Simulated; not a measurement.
# YbFO6Ba2, PBE: a self-consistent calculation at fixed positions

Program: an electronic-structure code (development build), plane waves with its own PAW datasets. The cell is a slab in vacuum. It was generated, and needn't be a real material.

## Input

Lengths are in Å, energies in eV and positions fractional. Keys for the starting density, mixing and convergence are left out.

```yaml
crystal:
  lattice:
    - [5.857328, 0.0, 0.0]
    - [-2.683298, 4.881216, 0.0]
    - [0.0, 0.0, 20.66191299]
  atoms:
    - { symbol: Yb, position: [0.176709, 0.767543, 0.58861505] }
    - { symbol: F, position: [0.854656, 0.125793, 0.47498685] }
    - { symbol: O, position: [0.985064, 0.39774, 0.53045594] }
    - { symbol: O, position: [0.023528, 0.966317, 0.51096226] }
    - { symbol: O, position: [0.719721, 0.827233, 0.42192961] }
    - { symbol: O, position: [0.709646, 0.248592, 0.41313584] }
    - { symbol: O, position: [0.171143, 0.273796, 0.41138495] }
    - { symbol: O, position: [0.584051, 0.021842, 0.52102785] }
    - { symbol: Ba, position: [0.493013, 0.410588, 0.53003263] }
    - { symbol: Ba, position: [0.222705, 0.782853, 0.41702038] }
kpoints:
  mp_grid: { grid: [4, 4, 1], shift: [0.5, 0.0, 0.0] }
magnetization:
  spin_polarized: false
scf:
  occupations: { method: fermi_dirac }
  lower_state_search: "off"
hamiltonian:
  pseudopotentials: { kind: paw }
  xc: pbe
efield:
  axis: 3
  dipole_correction: true
basis:
  ecutwfc: 420
```

## Result

- Free energy: -29891.3787 eV per cell, -2989.1379 eV per atom (its zero depends on the PAW datasets)
- Energy extrapolated to zero smearing: -29891.1771 eV per cell
- Valence electrons: 87
- k-points at the start of the run: 8
- Spin: not polarised

Electrons near each atom are the smooth valence density's integral over a sphere (radii in Å: Yb 1.40, F 0.96, O 0.95, Ba 1.40). The spheres may overlap, only waves up to 11 Å⁻¹ are summed, and the values aren't ionic charges.

| Atom | Electrons |
|---|---|
| Yb 1 | 22.12 |
| F 2 | 6.49 |
| O 3 | 5.51 |
| O 4 | 5.47 |
| O 5 | 5.28 |
| O 6 | 5.28 |
| O 7 | 5.30 |
| O 8 | 5.48 |
| Ba 9 | 7.40 |
| Ba 10 | 7.36 |

Long-wave Fourier components of the smooth valence density, as its integral over the cell times exp(-iG·r), in electrons:

| h k l | d, Å | Re | Im |
|---|---|---|---|
| 0 0 1 | 20.662 | -78.2 | 1.57 |
| 0 0 2 | 10.331 | 55.2 | -3.07 |
| 0 0 3 | 6.887 | -26.0 | 4.51 |
| 0 0 4 | 5.165 | -0.36 | -5.81 |
| 1 0 0 | 5.133 | 13.9 | -11.8 |
| 1 0 1 | 4.981 | -2.73 | 11.9 |
| 1 0 -1 | 4.981 | -21.9 | 5.77 |
| 1 -1 0 | 4.910 | -19.5 | -1.84 |
| 0 1 0 | 4.881 | 10.7 | 9.47 |
| 1 -1 1 | 4.777 | 24.4 | -7.09 |
| 1 -1 -1 | 4.777 | 8.35 | 8.40 |
| 0 1 1 | 4.750 | -20.3 | -8.44 |
| 0 1 -1 | 4.750 | 0.31 | -5.24 |
| 1 0 2 | 4.597 | -8.19 | -6.15 |

This state isn't known to be the ground state.
